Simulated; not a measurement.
# O8InCa2Cs, r2SCAN: a self-consistent calculation at fixed positions

Program: an electronic-structure code (development build), plane waves with its own PAW datasets. The cell is a known structure type with other elements put in, at an estimated volume. It was generated, and needn't be a real material.

## Input

Lengths are in Å, energies in eV and positions fractional. Keys for the starting density, mixing and convergence are left out.

```yaml
crystal:
  lattice:
    - [6.101153, 0.0, 0.0]
    - [-3.050576, 5.283755, 0.0]
    - [0.0, 0.0, 7.937767]
  atoms:
    - { symbol: O, position: [0.3333, 0.6667, 0.5] }
    - { symbol: O, position: [0.6667, 0.3333, 0.5] }
    - { symbol: In, position: [0.0, 0.0, 0.0] }
    - { symbol: Ca, position: [0.3333, 0.6667, 0.244] }
    - { symbol: Ca, position: [0.6667, 0.3333, 0.756] }
    - { symbol: O, position: [0.16, 0.84, 0.19] }
    - { symbol: O, position: [0.16, 0.32, 0.19] }
    - { symbol: O, position: [0.68, 0.84, 0.19] }
    - { symbol: O, position: [0.84, 0.16, 0.81] }
    - { symbol: O, position: [0.32, 0.16, 0.81] }
    - { symbol: O, position: [0.84, 0.68, 0.81] }
    - { symbol: Cs, position: [0.0, 0.0, 0.5] }
kpoints:
  mp_grid: { grid: [4, 4, 3], shift: [0.0, 0.0, 0.5] }
magnetization:
  spin_polarized: false
scf:
  occupations: { method: fermi_dirac }
  lower_state_search: "off"
hamiltonian:
  pseudopotentials: { kind: paw }
  xc: r2scan
basis:
  ecutwfc: 500
```

## Result

- Free energy: -19468.0472 eV per cell, -1622.3373 eV per atom (its zero depends on the PAW datasets)
- Energy extrapolated to zero smearing: -19467.5513 eV per cell
- Valence electrons: 90
- k-points at the start of the run: 17
- Spin: not polarised

Electrons near each atom are the smooth valence density's integral over a sphere (radii in Å: O 0.95, In 1.40, Ca 1.40, Cs 1.40). The spheres may overlap, only waves up to 11 Å⁻¹ are summed, and the values aren't ionic charges.

| Atom | Electrons |
|---|---|
| O 1 | 5.30 |
| O 2 | 5.30 |
| In 3 | 11.26 |
| Ca 4 | 9.87 |
| Ca 5 | 9.87 |
| O 6 | 5.49 |
| O 7 | 5.49 |
| O 8 | 5.49 |
| O 9 | 5.49 |
| O 10 | 5.49 |
| O 11 | 5.49 |
| Cs 12 | 6.69 |

Long-wave Fourier components of the smooth valence density, as its integral over the cell times exp(-iG·r), in electrons:

| h k l | d, Å | Re | Im |
|---|---|---|---|
| 0 0 1 | 7.938 | 6.00 | 0.00 |
| 1 0 0 | 5.284 | 10.2 | 0.00 |
| 0 1 0 | 5.284 | 10.2 | 0.00 |
| 1 -1 0 | 5.284 | 10.1 | 0.00 |
| 1 0 1 | 4.398 | -8.49 | 0.00 |
| 1 0 -1 | 4.398 | 32.1 | 0.00 |
| 0 1 1 | 4.398 | 32.1 | 0.00 |
| 0 1 -1 | 4.398 | -8.49 | 0.00 |
| 1 -1 1 | 4.398 | 32.1 | 0.00 |
| 1 -1 -1 | 4.398 | -8.48 | 0.00 |
| 0 0 2 | 3.969 | -12.6 | 0.00 |
| 1 0 2 | 3.173 | 2.57 | 0.00 |
| 1 0 -2 | 3.173 | 14.0 | 0.00 |
| 0 1 2 | 3.173 | 14.0 | 0.00 |

This state isn't known to be the ground state.
